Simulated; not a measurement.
# BaSb2O6, PBE: a self-consistent calculation at fixed positions

Program: an electronic-structure code (development build), plane waves with its own PAW datasets. The cell matches entry 2009658 of the Crystallography Open Database, at 0.977 times its volume per atom.

## Input

Lengths are in Å, energies in eV and positions fractional. Keys for the starting density, mixing and convergence are left out.

```yaml
crystal:
  lattice:
    - [2.631505, 4.557898, 0.0]
    - [-2.631505, 4.557898, 0.0]
    - [0.0, 0.0, 5.716115]
  atoms:
    - { symbol: Ba, position: [0.0, 0.0, 0.0] }
    - { symbol: Sb, position: [0.33333, 0.33334, 0.5] }
    - { symbol: Sb, position: [0.66667, 0.66666, 0.5] }
    - { symbol: O, position: [0.3875, 0.6125, 0.3159] }
    - { symbol: O, position: [0.0, 0.3875, 0.3159] }
    - { symbol: O, position: [0.6125, 0.0, 0.3159] }
    - { symbol: O, position: [0.0, 0.6125, 0.6841] }
    - { symbol: O, position: [0.6125, 0.3875, 0.6841] }
    - { symbol: O, position: [0.3875, 0.0, 0.6841] }
kpoints:
  mp_grid: { grid: [4, 4, 3], shift: [0.0, 0.0, 0.0] }
magnetization:
  spin_polarized: false
scf:
  occupations: { method: fermi_dirac }
  lower_state_search: "off"
hamiltonian:
  pseudopotentials: { kind: paw }
  xc: pbe
basis:
  ecutwfc: 420
```

## Result

- Free energy: -22324.1669 eV per cell, -2480.4630 eV per atom (its zero depends on the PAW datasets)
- Energy extrapolated to zero smearing: -22324.1669 eV per cell
- Valence electrons: 76
- k-points at the start of the run: 9
- Spin: not polarised

Electrons near each atom are the smooth valence density's integral over a sphere (radii in Å: Ba 1.40, Sb 1.40, O 0.95). The spheres may overlap, only waves up to 11 Å⁻¹ are summed, and the values aren't ionic charges.

| Atom | Electrons |
|---|---|
| Ba 1 | 7.34 |
| Sb 2 | 14.39 |
| Sb 3 | 14.39 |
| O 4 | 5.83 |
| O 5 | 5.83 |
| O 6 | 5.83 |
| O 7 | 5.83 |
| O 8 | 5.83 |
| O 9 | 5.83 |

Long-wave Fourier components of the smooth valence density, as its integral over the cell times exp(-iG·r), in electrons:

| h k l | d, Å | Re | Im |
|---|---|---|---|
| 0 0 1 | 5.716 | -31.2 | 0.00 |
| 0 1 0 | 4.558 | -10.9 | 0.00 |
| 1 0 0 | 4.558 | -10.9 | 0.00 |
| 1 1 0 | 4.558 | -10.9 | 0.00 |
| 1 1 1 | 3.564 | 16.4 | 0.00 |
| 1 1 -1 | 3.564 | 16.4 | 0.00 |
| 0 1 1 | 3.564 | 16.4 | 0.00 |
| 0 1 -1 | 3.564 | 16.4 | 0.00 |
| 1 0 1 | 3.564 | 16.4 | 0.00 |
| 1 0 -1 | 3.564 | 16.4 | 0.00 |
| 0 0 2 | 2.858 | 2.15 | 0.00 |
| 1 2 0 | 2.631 | 6.97 | 0.00 |
| 2 1 0 | 2.631 | 6.97 | 0.00 |
| 1 -1 0 | 2.631 | 6.97 | 0.00 |

This state isn't known to be the ground state.
